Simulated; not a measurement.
# S4Cl4Nb2, revPBE: a self-consistent calculation at fixed positions

Program: an electronic-structure code (development build), plane waves with its own PAW datasets. The cell matches entry 1540014 of the Crystallography Open Database, at 0.987 times its volume per atom.

## Input

Lengths are in Å, energies in eV and positions fractional. Keys for the starting density, mixing and convergence are left out.

```yaml
crystal:
  lattice:
    - [-0.37679782, 5.53165759, 3.11369654]
    - [5.89652897, 0.0, 3.11369654]
    - [6.27332679, 5.53165759, 0.0]
  atoms:
    - { symbol: S, position: [0.856, 0.182, 0.144] }
    - { symbol: S, position: [0.144, 0.818, 0.856] }
    - { symbol: Cl, position: [0.431, 0.249, 0.985] }
    - { symbol: Cl, position: [0.985, 0.335, 0.431] }
    - { symbol: Cl, position: [0.569, 0.751, 0.015] }
    - { symbol: Cl, position: [0.015, 0.665, 0.569] }
    - { symbol: Nb, position: [0.13, 0.87, 0.13] }
    - { symbol: Nb, position: [0.87, 0.13, 0.87] }
    - { symbol: S, position: [0.657, 0.803, 0.343] }
    - { symbol: S, position: [0.343, 0.197, 0.657] }
kpoints:
  mp_grid: { grid: [4, 4, 4], shift: [0.5, 0.5, 0.0] }
magnetization:
  spin_polarized: false
scf:
  occupations: { method: fermi_dirac }
  lower_state_search: "off"
hamiltonian:
  pseudopotentials: { kind: paw }
  xc: revpbe
basis:
  ecutwfc: 420
```

## Result

- Free energy: -17071.2968 eV per cell, -1707.1297 eV per atom (its zero depends on the PAW datasets)
- Energy extrapolated to zero smearing: -17071.2965 eV per cell
- Valence electrons: 78
- k-points at the start of the run: 20
- Spin: not polarised

Electrons near each atom are the smooth valence density's integral over a sphere (radii in Å: S 1.32, Cl 1.28, Nb 1.40). The spheres may overlap, only waves up to 11 Å⁻¹ are summed, and the values aren't ionic charges.

| Atom | Electrons |
|---|---|
| S 1 | 5.54 |
| S 2 | 5.54 |
| Cl 3 | 6.25 |
| Cl 4 | 6.25 |
| Cl 5 | 6.25 |
| Cl 6 | 6.25 |
| Nb 7 | 11.42 |
| Nb 8 | 11.42 |
| S 9 | 5.56 |
| S 10 | 5.56 |

Long-wave Fourier components of the smooth valence density, as its integral over the cell times exp(-iG·r), in electrons:

| h k l | d, Å | Re | Im |
|---|---|---|---|
| 0 1 1 | 6.228 | 25.5 | 0.00 |
| 1 0 1 | 5.532 | -2.50 | 0.00 |
| 0 0 1 | 5.178 | 15.4 | 0.00 |
| 1 0 0 | 5.178 | 15.4 | 0.00 |
| 0 1 0 | 4.795 | 14.4 | 0.00 |
| 1 1 1 | 4.795 | 14.4 | 0.00 |
| 1 -1 0 | 4.136 | -1.42 | 0.00 |
| 1 1 2 | 4.136 | -1.42 | 0.00 |
| 0 1 2 | 3.478 | 2.57 | 0.00 |
| 1 -1 -1 | 3.478 | 2.57 | 0.00 |
| 0 2 1 | 3.143 | 8.21 | 0.00 |
| 1 2 2 | 3.143 | 8.21 | 0.00 |
| 1 0 2 | 3.121 | -11.8 | 0.00 |
| 2 0 1 | 3.121 | -11.8 | 0.00 |

This state isn't known to be the ground state.
